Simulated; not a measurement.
# La2O3, PBE0: a self-consistent calculation at fixed positions

Program: an electronic-structure code (development build), plane waves with its own PAW datasets. The cell matches entry 1010278 of the Crystallography Open Database, at 0.971 times its volume per atom.

## Input

Lengths are in Å, energies in eV and positions fractional. Keys for the starting density, mixing and convergence are left out.

```yaml
crystal:
  lattice:
    - [3.89115226, 0.0, 0.0]
    - [-1.94557613, 3.36983687, 0.0]
    - [0.0, 0.0, 6.05950428]
  atoms:
    - { symbol: La, position: [0.3333, 0.6667, 0.25] }
    - { symbol: La, position: [0.6667, 0.3333, 0.75] }
    - { symbol: O, position: [0.25, 0.25, 0.0] }
    - { symbol: O, position: [0.75, 0.0, 0.0] }
    - { symbol: O, position: [0.0, 0.75, 0.0] }
kpoints:
  mp_grid: { grid: [3, 3, 2], shift: [0, 0, 0] }
magnetization:
  spin_polarized: false
scf:
  occupations: { method: fermi_dirac }
hamiltonian:
  pseudopotentials: { kind: paw }
  xc: pbe0
basis:
  ecutwfc: 420
```

## Result

The hybrid ran on the mesh above. Its free energy and density were then corrected to a 5×5×3 mesh, by adding the change that a PBE run showed between the two meshes.

- Free energy: -14201.4125 eV per cell, -2840.2825 eV per atom (its zero depends on the PAW datasets)
- Valence electrons: 40
- k-points at the start of the run: 8
- Spin: not polarised

Electrons near each atom are the smooth valence density's integral over a sphere (radii in Å: La 1.40, O 0.95). The spheres may overlap, only waves up to 11 Å⁻¹ are summed, and the values aren't ionic charges.

| Atom | Electrons |
|---|---|
| La 1 | 8.66 |
| La 2 | 8.66 |
| O 3 | 5.84 |
| O 4 | 5.84 |
| O 5 | 5.84 |

Long-wave Fourier components of the smooth valence density, as its integral over the cell times exp(-iG·r), in electrons:

| h k l | d, Å | Re | Im |
|---|---|---|---|
| 0 0 1 | 6.059 | 16.9 | 0.00 |
| 0 1 0 | 3.370 | -0.20 | 0.00 |
| 1 0 0 | 3.370 | -0.20 | 0.00 |
| 1 -1 0 | 3.370 | -0.20 | 0.00 |
| 0 0 2 | 3.030 | 5.44 | 0.00 |
| 0 1 1 | 2.945 | 11.0 | 0.00 |
| 0 1 -1 | 2.945 | -2.70 | 0.00 |
| 1 0 1 | 2.945 | -2.70 | 0.00 |
| 1 0 -1 | 2.945 | 11.0 | 0.00 |
| 1 -1 1 | 2.945 | 11.0 | 0.00 |
| 1 -1 -1 | 2.945 | -2.70 | 0.00 |
| 0 1 2 | 2.253 | 5.39 | 0.00 |
| 0 1 -2 | 2.253 | 5.61 | 0.00 |
| 1 0 2 | 2.253 | 5.61 | 0.00 |

This state isn't known to be the ground state.
